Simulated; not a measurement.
# Li8Br8, r2SCAN: a self-consistent calculation at fixed positions

Program: an electronic-structure code (development build), plane waves with its own PAW datasets. The cell is a slab in vacuum. It was generated, and needn't be a real material.

## Input

Lengths are in Å, energies in eV and positions fractional. Keys for the starting density, mixing and convergence are left out.

```yaml
crystal:
  lattice:
    - [10.954046, 0.0, 0.0]
    - [-0.069683, 10.341046, 0.0]
    - [0.0, 0.0, 20.47834062]
  atoms:
    - { symbol: Li, position: [0.620619, 0.577704, 0.57629971] }
    - { symbol: Li, position: [0.40529, 0.77596, 0.41507269] }
    - { symbol: Li, position: [0.238188, 0.061471, 0.49887899] }
    - { symbol: Li, position: [0.54683, 0.225575, 0.44659887] }
    - { symbol: Li, position: [0.612317, 0.914163, 0.57219742] }
    - { symbol: Li, position: [0.164569, 0.417435, 0.48149484] }
    - { symbol: Li, position: [0.822678, 0.249765, 0.50751046] }
    - { symbol: Li, position: [0.969123, 0.780567, 0.55297684] }
    - { symbol: Br, position: [0.118117, 0.981357, 0.58492731] }
    - { symbol: Br, position: [0.008718, 0.233699, 0.45233964] }
    - { symbol: Br, position: [0.699557, 0.446293, 0.47278858] }
    - { symbol: Br, position: [0.933327, 0.747352, 0.431636] }
    - { symbol: Br, position: [0.120692, 0.566744, 0.56113759] }
    - { symbol: Br, position: [0.671706, 0.040889, 0.47262029] }
    - { symbol: Br, position: [0.459547, 0.765707, 0.53371564] }
    - { symbol: Br, position: [0.34443, 0.265607, 0.50965188] }
kpoints:
  mp_grid: { grid: [2, 2, 1], shift: [0.5, 0.5, 0.0] }
magnetization:
  spin_polarized: false
scf:
  occupations: { method: fermi_dirac }
  lower_state_search: "off"
hamiltonian:
  pseudopotentials: { kind: paw }
  xc: r2scan
efield:
  axis: 3
  dipole_correction: true
basis:
  ecutwfc: 500
```

## Result

- Free energy: -24002.9010 eV per cell, -1500.1813 eV per atom (its zero depends on the PAW datasets)
- Energy extrapolated to zero smearing: -24002.9006 eV per cell
- Valence electrons: 80
- k-points at the start of the run: 2
- Spin: not polarised

Electrons near each atom are the smooth valence density's integral over a sphere (radii in Å: Li 1.40, Br 1.40). The spheres may overlap, only waves up to 11 Å⁻¹ are summed, and the values aren't ionic charges.

| Atom | Electrons |
|---|---|
| Li 1 | 2.25 |
| Li 2 | 2.21 |
| Li 3 | 2.64 |
| Li 4 | 2.52 |
| Li 5 | 2.51 |
| Li 6 | 2.68 |
| Li 7 | 2.61 |
| Li 8 | 2.42 |
| Br 9 | 6.11 |
| Br 10 | 6.13 |
| Br 11 | 6.08 |
| Br 12 | 6.06 |
| Br 13 | 6.12 |
| Br 14 | 6.12 |
| Br 15 | 6.12 |
| Br 16 | 6.13 |

Long-wave Fourier components of the smooth valence density, as its integral over the cell times exp(-iG·r), in electrons:

| h k l | d, Å | Re | Im |
|---|---|---|---|
| 0 0 1 | 20.478 | -74.6 | 1.56 |
| 1 0 0 | 10.954 | 4.87 | -1.17 |
| 0 1 0 | 10.341 | 2.61 | -0.45 |
| 0 0 2 | 10.239 | 60.0 | -2.21 |
| 1 0 1 | 9.659 | 2.33 | 0.56 |
| 1 0 -1 | 9.659 | -9.41 | 0.81 |
| 0 1 1 | 9.231 | -5.71 | 2.67 |
| 0 1 -1 | 9.231 | 1.73 | 0.61 |
| 1 -1 0 | 7.545 | -0.70 | -1.04 |
| 1 1 0 | 7.494 | -2.21 | -0.59 |
| 1 0 2 | 7.480 | -9.89 | 1.01 |
| 1 0 -2 | 7.480 | 10.3 | -0.06 |
| 0 1 2 | 7.276 | 7.50 | -6.18 |
| 0 1 -2 | 7.276 | -6.55 | -3.34 |

This state isn't known to be the ground state.
